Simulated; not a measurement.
# Mn8Co8Si8, r2SCAN: a self-consistent calculation at fixed positions

Program: an electronic-structure code (development build), plane waves with its own PAW datasets. The cell is strained, with displaced atoms. It was generated, and needn't be a real material.

## Input

Lengths are in Å, energies in eV and positions fractional. Keys for the starting density, mixing and convergence are left out.

```yaml
crystal:
  lattice:
    - [5.83358, 3.861896, -0.033021]
    - [-5.816099, 3.834335, 0.056094]
    - [-0.052475, 0.02142, 6.847656]
  atoms:
    - { symbol: Mn, position: [0.133396, 0.150204, 0.186242] }
    - { symbol: Mn, position: [0.618775, 0.631118, 0.180019] }
    - { symbol: Mn, position: [0.633832, 0.14214, 0.687725] }
    - { symbol: Mn, position: [0.113151, 0.624308, 0.690913] }
    - { symbol: Mn, position: [0.883157, 0.356677, 0.313713] }
    - { symbol: Mn, position: [0.376088, 0.877852, 0.335029] }
    - { symbol: Mn, position: [0.3656, 0.373757, 0.831794] }
    - { symbol: Mn, position: [0.870471, 0.857369, 0.825843] }
    - { symbol: Co, position: [0.186649, 0.047225, 0.559504] }
    - { symbol: Co, position: [0.69425, 0.554433, 0.560765] }
    - { symbol: Co, position: [0.552968, 0.191454, 0.039252] }
    - { symbol: Co, position: [0.06456, 0.700258, 0.060232] }
    - { symbol: Co, position: [0.942391, 0.296222, 0.962047] }
    - { symbol: Co, position: [0.465677, 0.831184, 0.95083] }
    - { symbol: Co, position: [0.289219, 0.440058, 0.455654] }
    - { symbol: Co, position: [0.820936, 0.93858, 0.446632] }
    - { symbol: Si, position: [0.040881, 0.256106, 0.6271] }
    - { symbol: Si, position: [0.507182, 0.771435, 0.62396] }
    - { symbol: Si, position: [0.255331, 0.482213, 0.129345] }
    - { symbol: Si, position: [0.737335, 0.992767, 0.117134] }
    - { symbol: Si, position: [0.247227, 0.001513, 0.884133] }
    - { symbol: Si, position: [0.758097, 0.490462, 0.875163] }
    - { symbol: Si, position: [0.482665, 0.244115, 0.388816] }
    - { symbol: Si, position: [0.012298, 0.755948, 0.373924] }
kpoints:
  mp_grid: { grid: [3, 3, 3], shift: [0.5, 0.0, 0.5] }
magnetization:
  spin_polarized: false
scf:
  occupations: { method: gaussian, width: 0.1493 }
  lower_state_search: "off"
hamiltonian:
  pseudopotentials: { kind: paw }
  xc: r2scan
basis:
  ecutwfc: 500
```

## Result

- Free energy: -77391.6995 eV per cell, -3224.6541 eV per atom (its zero depends on the PAW datasets)
- Energy extrapolated to zero smearing: -77391.5440 eV per cell
- Valence electrons: 288
- k-points at the start of the run: 14
- Spin: not polarised

Electrons near each atom are the smooth valence density's integral over a sphere (radii in Å: Mn 1.40, Co 1.39, Si 1.40). The spheres may overlap, only waves up to 11 Å⁻¹ are summed, and the values aren't ionic charges.

| Atom | Electrons |
|---|---|
| Mn 1 | 14.72 |
| Mn 2 | 14.51 |
| Mn 3 | 14.50 |
| Mn 4 | 14.46 |
| Mn 5 | 14.36 |
| Mn 6 | 14.59 |
| Mn 7 | 14.57 |
| Mn 8 | 14.55 |
| Co 9 | 17.30 |
| Co 10 | 16.95 |
| Co 11 | 17.16 |
| Co 12 | 17.02 |
| Co 13 | 17.13 |
| Co 14 | 17.18 |
| Co 15 | 17.24 |
| Co 16 | 17.03 |
| Si 17 | 4.12 |
| Si 18 | 3.69 |
| Si 19 | 3.99 |
| Si 20 | 4.03 |
| Si 21 | 3.84 |
| Si 22 | 3.88 |
| Si 23 | 3.71 |
| Si 24 | 3.85 |

Long-wave Fourier components of the smooth valence density, as the integral over the cell of the density times exp(-iG·r), in electrons:

| h k l | d, Å | Re | Im |
|---|---|---|---|
| 0 0 1 | 6.847 | 2.66 | 1.20 |
| 1 0 0 | 6.435 | 3.45 | -1.22 |
| 0 1 0 | 6.407 | 2.62 | -3.04 |
| 1 -1 0 | 5.824 | 1.05 | 1.99 |
| 0 1 1 | 4.710 | -0.35 | -3.04 |
| 1 0 -1 | 4.697 | -1.57 | 5.58 |
| 1 0 1 | 4.681 | -7.39 | 0.95 |
| 0 1 -1 | 4.647 | 2.04 | -1.99 |
| 1 -1 -1 | 4.470 | -37.5 | 1.74 |
| 1 -1 1 | 4.403 | -22.0 | 1.37 |
| 1 1 0 | 3.848 | -6.58 | 0.53 |
| 2 -1 0 | 3.473 | 2.84 | 0.39 |
| 1 -2 0 | 3.460 | -8.47 | -4.46 |
| 0 0 2 | 3.424 | 30.0 | -0.23 |

This state isn't known to be the ground state. Spin polarisation was switched off, and a magnetic state may lie much lower.
